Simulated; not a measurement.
# CoS4Mo2, a composed functional: a self-consistent calculation at fixed positions

Program: an electronic-structure code (development build), plane waves with its own PAW datasets. The cell is a slab in vacuum. It was generated, and needn't be a real material.

## Input

Lengths are in Å, energies in eV and positions fractional. Keys for the starting density, mixing and convergence are left out.

```yaml
crystal:
  lattice:
    - [6.710246, 0.0, 0.0]
    - [-0.905942, -3.247761, 0.0]
    - [0.0, 0.0, 20.7845697]
  atoms:
    - { symbol: Co, position: [0.660526, 0.798027, 0.58860857] }
    - { symbol: S, position: [0.376882, 0.176007, 0.58729879] }
    - { symbol: S, position: [0.966221, 0.45312, 0.59104277] }
    - { symbol: S, position: [0.081563, 0.051658, 0.46019429] }
    - { symbol: S, position: [0.647052, 0.717961, 0.49179846] }
    - { symbol: Mo, position: [0.458141, 0.186524, 0.40895723] }
    - { symbol: Mo, position: [0.253689, 0.627184, 0.52301683] }
kpoints:
  mp_grid: { grid: [3, 6, 1], shift: [0.5, 0.5, 0.0] }
magnetization:
  spin_polarized: false
scf:
  occupations: { method: fermi_dirac }
  lower_state_search: "off"
hamiltonian:
  pseudopotentials: { kind: paw }
  xc: { exchange: r2scan, correlation: pbe }
efield:
  axis: 3
  dipole_correction: true
basis:
  ecutwfc: 500
```

## Result

- Free energy: -18685.1973 eV per cell, -2669.3139 eV per atom (its zero depends on the PAW datasets)
- Energy extrapolated to zero smearing: -18685.1003 eV per cell
- Valence electrons: 69
- k-points at the start of the run: 9
- Spin: not polarised

Electrons near each atom are the smooth valence density's integral over a sphere (radii in Å: Co 1.39, S 1.32, Mo 1.40). The spheres may overlap, only waves up to 11 Å⁻¹ are summed, and the values aren't ionic charges.

| Atom | Electrons |
|---|---|
| Co 1 | 16.61 |
| S 2 | 5.65 |
| S 3 | 5.29 |
| S 4 | 5.41 |
| S 5 | 5.50 |
| Mo 6 | 12.19 |
| Mo 7 | 12.91 |

Long-wave Fourier components of the smooth valence density, as the integral over the cell of the density times exp(-iG·r), in electrons:

| h k l | d, Å | Re | Im |
|---|---|---|---|
| 0 0 1 | 20.785 | -61.2 | 7.98 |
| 0 0 2 | 10.392 | 40.8 | -13.4 |
| 0 0 3 | 6.928 | -15.6 | 14.6 |
| 1 0 0 | 6.463 | -17.5 | -2.86 |
| 1 0 1 | 6.172 | 8.59 | 5.32 |
| 1 0 -1 | 6.172 | 20.7 | 1.99 |
| 1 0 2 | 5.489 | 2.41 | -7.96 |
| 1 0 -2 | 5.489 | -17.1 | -3.58 |
| 0 0 4 | 5.196 | -5.89 | -11.9 |
| 1 0 3 | 4.726 | -11.3 | 9.67 |
| 1 0 -3 | 4.726 | 7.97 | 7.23 |
| 0 0 5 | 4.157 | 17.9 | 6.57 |
| 1 0 4 | 4.050 | 14.8 | -10.0 |
| 1 0 -4 | 4.050 | 3.50 | -11.4 |

This state isn't known to be the ground state. Spin polarisation was switched off, and a magnetic state may lie much lower.
